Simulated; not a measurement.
# Fe4O8, a composed functional: a self-consistent calculation at fixed positions

Program: an electronic-structure code (development build), plane waves with its own PAW datasets. The cell is a known structure type with other elements put in, at an estimated volume. It was generated, and needn't be a real material.

## Input

Lengths are in Å, energies in eV and positions fractional. Keys for the starting density, mixing and convergence are left out.

```yaml
crystal:
  lattice:
    - [0.0, 3.62369, 0.0]
    - [5.90211, -1.811845, 0.0]
    - [1.746946, 0.0, -6.052435]
  atoms:
    - { symbol: Fe, position: [0.805, 0.61, 0.275], spin: 4.0 }
    - { symbol: Fe, position: [0.195, 0.39, 0.725], spin: 4.0 }
    - { symbol: O, position: [0.642, 0.284, 0.271] }
    - { symbol: O, position: [0.358, 0.716, 0.729] }
    - { symbol: O, position: [0.863, 0.726, 0.009] }
    - { symbol: O, position: [0.137, 0.274, 0.991] }
    - { symbol: O, position: [0.934, 0.868, 0.405] }
    - { symbol: O, position: [0.066, 0.132, 0.595] }
    - { symbol: O, position: [0.738, 0.476, 0.627] }
    - { symbol: O, position: [0.262, 0.524, 0.373] }
    - { symbol: Fe, position: [0.902, 0.804, 0.7], spin: 4.0 }
    - { symbol: Fe, position: [0.098, 0.196, 0.3], spin: 4.0 }
kpoints:
  mp_grid: { grid: [5, 3, 3], shift: [0.0, 0.5, 0.0] }
magnetization:
  spin_polarized: true
scf:
  occupations: { method: fermi_dirac }
hamiltonian:
  pseudopotentials: { kind: paw }
  xc:
    exchange: { pbe: { weight: 1.0, kappa: 0.59, mu: 0.1495 } }
    correlation: pbe
basis:
  ecutwfc: 420
```

## Result

- Free energy: -22293.0312 eV per cell, -1857.7526 eV per atom (its zero depends on the PAW datasets)
- Energy extrapolated to zero smearing: -22292.8635 eV per cell
- Valence electrons: 112
- k-points at the start of the run: 23
- Spin: collinear
- Total spin moment of the cell: about 0.1 μB

Electrons near each atom are the smooth valence density's integral over a sphere (radii in Å: Fe 1.40, O 0.95). The spheres may overlap, only waves up to 11 Å⁻¹ are summed, and the values aren't ionic charges. The spin moments are the program's own, from other spheres that don't overlap.

| Atom | Electrons | Spin moment, μB |
|---|---|---|
| Fe 1 | 17.25 | 1.83 |
| Fe 2 | 17.25 | 1.83 |
| O 3 | 5.65 | -0.05 |
| O 4 | 5.65 | -0.05 |
| O 5 | 5.70 | 0.17 |
| O 6 | 5.70 | 0.17 |
| O 7 | 5.70 | -0.03 |
| O 8 | 5.70 | -0.03 |
| O 9 | 5.62 | 0.01 |
| O 10 | 5.62 | 0.01 |
| Fe 11 | 17.07 | -2.02 |
| Fe 12 | 17.07 | -2.02 |

Long-wave Fourier components of the smooth valence density, as the integral over the cell of the density times exp(-iG·r), in electrons:

| h k l | d, Å | Re | Im |
|---|---|---|---|
| 0 0 1 | 6.052 | -20.7 | 0.00 |
| 0 1 0 | 5.671 | -19.8 | 0.00 |
| 0 1 1 | 4.866 | -10.9 | 0.00 |
| 0 1 -1 | 3.662 | 10.9 | 0.00 |
| 1 0 0 | 3.452 | 35.9 | 0.00 |
| 1 -1 0 | 3.452 | 35.9 | 0.00 |
| 1 0 1 | 3.114 | 4.96 | 0.00 |
| 1 -1 -1 | 3.114 | 4.96 | 0.00 |
| 0 1 2 | 3.043 | 17.4 | 0.00 |
| 0 0 2 | 3.026 | -36.3 | 0.00 |
| 1 0 -1 | 2.895 | -17.7 | 0.00 |
| 1 -1 1 | 2.895 | -17.7 | 0.00 |
| 0 2 1 | 2.894 | -35.6 | 0.00 |
| 0 2 0 | 2.835 | -21.4 | 0.00 |

This state isn't known to be the ground state.
